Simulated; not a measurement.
# Sr2H2Pd2, PBE with spin-orbit coupling: a self-consistent calculation at fixed positions

Program: an electronic-structure code (development build), plane waves with its own PAW datasets. The cell is a known structure type with other elements put in, at an estimated volume. It was generated, and needn't be a real material.

## Input

Lengths are in Å, energies in eV and positions fractional. Keys for the starting density, mixing and convergence are left out.

```yaml
crystal:
  lattice:
    - [3.77291908, 0.0, 0.0]
    - [0.0, 3.77291908, 0.0]
    - [0.0, 0.0, 7.29379249]
  atoms:
    - { symbol: Sr, position: [0.0, 0.5, 0.2] }
    - { symbol: Sr, position: [0.5, 0.0, 0.8] }
    - { symbol: H, position: [0.0, 0.0, 0.0] }
    - { symbol: H, position: [0.5, 0.5, 0.0] }
    - { symbol: Pd, position: [0.0, 0.5, 0.7], spin: 1, spin_axis: [0.0, 0.0, 1.0] }
    - { symbol: Pd, position: [0.5, 0.0, 0.3], spin: 1, spin_axis: [0.0, 0.0, 1.0] }
kpoints:
  mp_grid: { grid: [5, 5, 3], shift: [0.0, 0.0, 0.5] }
magnetization:
  noncollinear: true
  spin_orbit: true
scf:
  occupations: { method: fermi_dirac, width: 0.031 }
hamiltonian:
  pseudopotentials: { kind: paw_fr }
  xc: pbe
basis:
  ecutwfc: 420
```

## Result

- Free energy: -21070.3651 eV per cell, -3511.7275 eV per atom (its zero depends on the PAW datasets)
- Energy extrapolated to zero smearing: -21070.3566 eV per cell
- Valence electrons: 58
- k-points at the start of the run: 12
- Spin: spinor wavefunctions, with every site's spin moment under 0.01 μB

Electrons near each atom are the smooth valence density's integral over a sphere (radii in Å: Sr 1.40, H 0.66, Pd 1.40). The spheres may overlap, only waves up to 11 Å⁻¹ are summed, and the values aren't ionic charges.

| Atom | Electrons |
|---|---|
| Sr 1 | 8.29 |
| Sr 2 | 8.29 |
| H 3 | 0.65 |
| H 4 | 0.65 |
| Pd 5 | 17.24 |
| Pd 6 | 17.24 |

Long-wave Fourier components of the smooth valence density, as its integral over the cell times exp(-iG·r), in electrons:

| h k l | d, Å | Re | Im |
|---|---|---|---|
| 0 0 1 | 7.294 | -3.05 | 0.00 |
| 0 0 2 | 3.647 | -29.1 | 0.00 |
| 0 1 1 | 3.351 | 0.00 | -14.1 |
| 0 1 -1 | 3.351 | 0.00 | 14.1 |
| 1 0 1 | 3.351 | 0.00 | 14.1 |
| 1 0 -1 | 3.351 | 0.00 | -14.1 |
| 1 1 0 | 2.668 | -27.6 | 0.00 |
| 1 -1 0 | 2.668 | -27.6 | 0.00 |
| 0 1 2 | 2.622 | 0.00 | 16.8 |
| 0 1 -2 | 2.622 | 0.00 | -16.8 |
| 1 0 2 | 2.622 | 0.00 | -16.8 |
| 1 0 -2 | 2.622 | 0.00 | 16.8 |
| 1 1 1 | 2.506 | 5.18 | 0.00 |
| 1 1 -1 | 2.506 | 5.18 | 0.00 |

This state isn't known to be the ground state.
